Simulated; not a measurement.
# Se4Mo2, a composed functional: a self-consistent calculation at fixed positions

Program: an electronic-structure code (development build), plane waves with its own PAW datasets. The cell is strained, with displaced atoms. It was generated, and needn't be a real material.

## Input

Lengths are in Å, energies in eV and positions fractional. Keys for the starting density, mixing and convergence are left out.

```yaml
crystal:
  lattice:
    - [1.615728, 2.772242, -0.010509]
    - [-1.59488, 2.760205, -0.008965]
    - [-0.006057, -0.044113, 12.60197]
  atoms:
    - { symbol: Se, position: [0.350019, 0.34105, 0.6249] }
    - { symbol: Se, position: [0.665487, 0.663889, 0.124946] }
    - { symbol: Se, position: [0.310958, 0.344941, 0.876361] }
    - { symbol: Se, position: [0.674189, 0.654709, 0.38105] }
    - { symbol: Mo, position: [0.307383, 0.353115, 0.247491], spin: 2.0 }
    - { symbol: Mo, position: [0.649413, 0.67839, 0.747712], spin: 2.0 }
kpoints:
  mp_grid: { grid: [4, 4, 1], shift: [0, 0, 0] }
magnetization:
  spin_polarized: true
scf:
  occupations: { method: methfessel_paxton, width: 0.2016 }
hamiltonian:
  pseudopotentials: { kind: paw }
  xc: { preset: r2scan0, exx: 0.123 }
basis:
  ecutwfc: 500
```

## Result

The hybrid ran on the mesh above. Its free energy and density were then corrected to a 6×6×2 mesh, by adding the change that an r2SCAN run showed between the two meshes.

- Free energy: -31848.7290 eV per cell, -5308.1215 eV per atom (its zero depends on the PAW datasets)
- Valence electrons: 92
- k-points at the start of the run: 10
- Spin: collinear, with every site's spin moment under 0.01 μB

Electrons near each atom are the smooth valence density's integral over a sphere (radii in Å: Se 1.40, Mo 1.40). The spheres may overlap, only waves up to 11 Å⁻¹ are summed, and the values aren't ionic charges.

| Atom | Electrons |
|---|---|
| Se 1 | 15.45 |
| Se 2 | 15.45 |
| Se 3 | 15.35 |
| Se 4 | 15.26 |
| Mo 5 | 13.02 |
| Mo 6 | 13.09 |

Long-wave Fourier components of the smooth valence density, as its integral over the cell times exp(-iG·r), in electrons:

| h k l | d, Å | Re | Im |
|---|---|---|---|
| 0 0 1 | 12.602 | -0.30 | 0.33 |
| 0 0 2 | 6.301 | -22.6 | -0.77 |
| 0 0 3 | 4.201 | -0.91 | -0.75 |
| 0 0 4 | 3.150 | -28.5 | 3.00 |
| 1 0 0 | 2.786 | -26.8 | -0.77 |
| 0 1 0 | 2.768 | -29.9 | 0.89 |
| 1 1 0 | 2.766 | -26.5 | -0.21 |
| 1 0 -1 | 2.723 | -11.5 | 0.23 |
| 1 0 1 | 2.718 | 14.1 | -3.24 |
| 1 1 -1 | 2.706 | 11.8 | -0.86 |
| 0 1 -1 | 2.705 | -11.8 | -0.96 |
| 0 1 1 | 2.702 | 12.4 | 0.74 |
| 1 1 1 | 2.698 | -14.4 | 0.30 |
| 1 0 -2 | 2.552 | 4.66 | -1.46 |

This state isn't known to be the ground state.
